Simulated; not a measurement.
# HfAg2Sn2, r2SCAN: a self-consistent calculation at fixed positions

Program: an electronic-structure code (development build), plane waves with its own PAW datasets. The cell is a known structure type with other elements put in, at an estimated volume, with no exact symmetry. It was generated, and needn't be a real material.

## Input

Lengths are in Å, energies in eV and positions fractional. Keys for the starting density, mixing and convergence are left out.

```yaml
crystal:
  lattice:
    - [0.02570445, 4.47004634, 0.02504295]
    - [4.85270823, 0.02570445, 0.1199217]
    - [2.29771979, 2.21832936, -5.00171529]
  atoms:
    - { symbol: Hf, position: [0.9845, 0.983123, 0.008818] }
    - { symbol: Ag, position: [0.76958, 0.251399, 0.501896] }
    - { symbol: Ag, position: [0.257807, 0.764411, 0.491811] }
    - { symbol: Sn, position: [0.391768, 0.367381, 0.236567] }
    - { symbol: Sn, position: [0.617333, 0.610676, 0.758097] }
kpoints:
  mp_grid: { grid: [5, 4, 4], shift: [0.5, 0.5, 0.5] }
magnetization:
  spin_polarized: false
scf:
  occupations: { method: fermi_dirac, width: 0.1027 }
  lower_state_search: "off"
hamiltonian:
  pseudopotentials: { kind: paw }
  xc: r2scan
basis:
  ecutwfc: 500
```

## Result

- Free energy: -43015.4770 eV per cell, -8603.0954 eV per atom (its zero depends on the PAW datasets)
- Energy extrapolated to zero smearing: -43015.4343 eV per cell
- Valence electrons: 92
- k-points at the start of the run: 40
- Spin: not polarised

Electrons near each atom are the smooth valence density's integral over a sphere (radii in Å: Hf 1.40, Ag 1.40, Sn 1.40). The spheres may overlap, only waves up to 11 Å⁻¹ are summed, and the values aren't ionic charges.

| Atom | Electrons |
|---|---|
| Hf 1 | 23.55 |
| Ag 2 | 18.26 |
| Ag 3 | 18.26 |
| Sn 4 | 12.56 |
| Sn 5 | 12.56 |

Long-wave Fourier components of the smooth valence density, as its integral over the cell times exp(-iG·r), in electrons:

| h k l | d, Å | Re | Im |
|---|---|---|---|
| 0 0 1 | 5.069 | -9.07 | -1.84 |
| 0 1 0 | 4.465 | 6.90 | 1.12 |
| 0 1 1 | 4.287 | 5.05 | -0.26 |
| 1 0 0 | 4.106 | 5.89 | 2.35 |
| 1 0 1 | 4.073 | 3.98 | 1.18 |
| 1 1 1 | 3.303 | 8.93 | 6.87 |
| 1 -1 0 | 3.269 | 8.86 | -0.88 |
| 0 1 -1 | 2.843 | 24.6 | 3.32 |
| 1 1 0 | 2.825 | 41.7 | 0.14 |
| 1 -1 1 | 2.782 | 40.2 | -1.45 |
| 1 1 2 | 2.714 | 39.7 | -0.72 |
| 1 -1 -1 | 2.713 | 41.1 | -0.76 |
| 1 0 -1 | 2.710 | 24.5 | 2.07 |
| 0 1 2 | 2.706 | 24.6 | 0.86 |

This state isn't known to be the ground state.
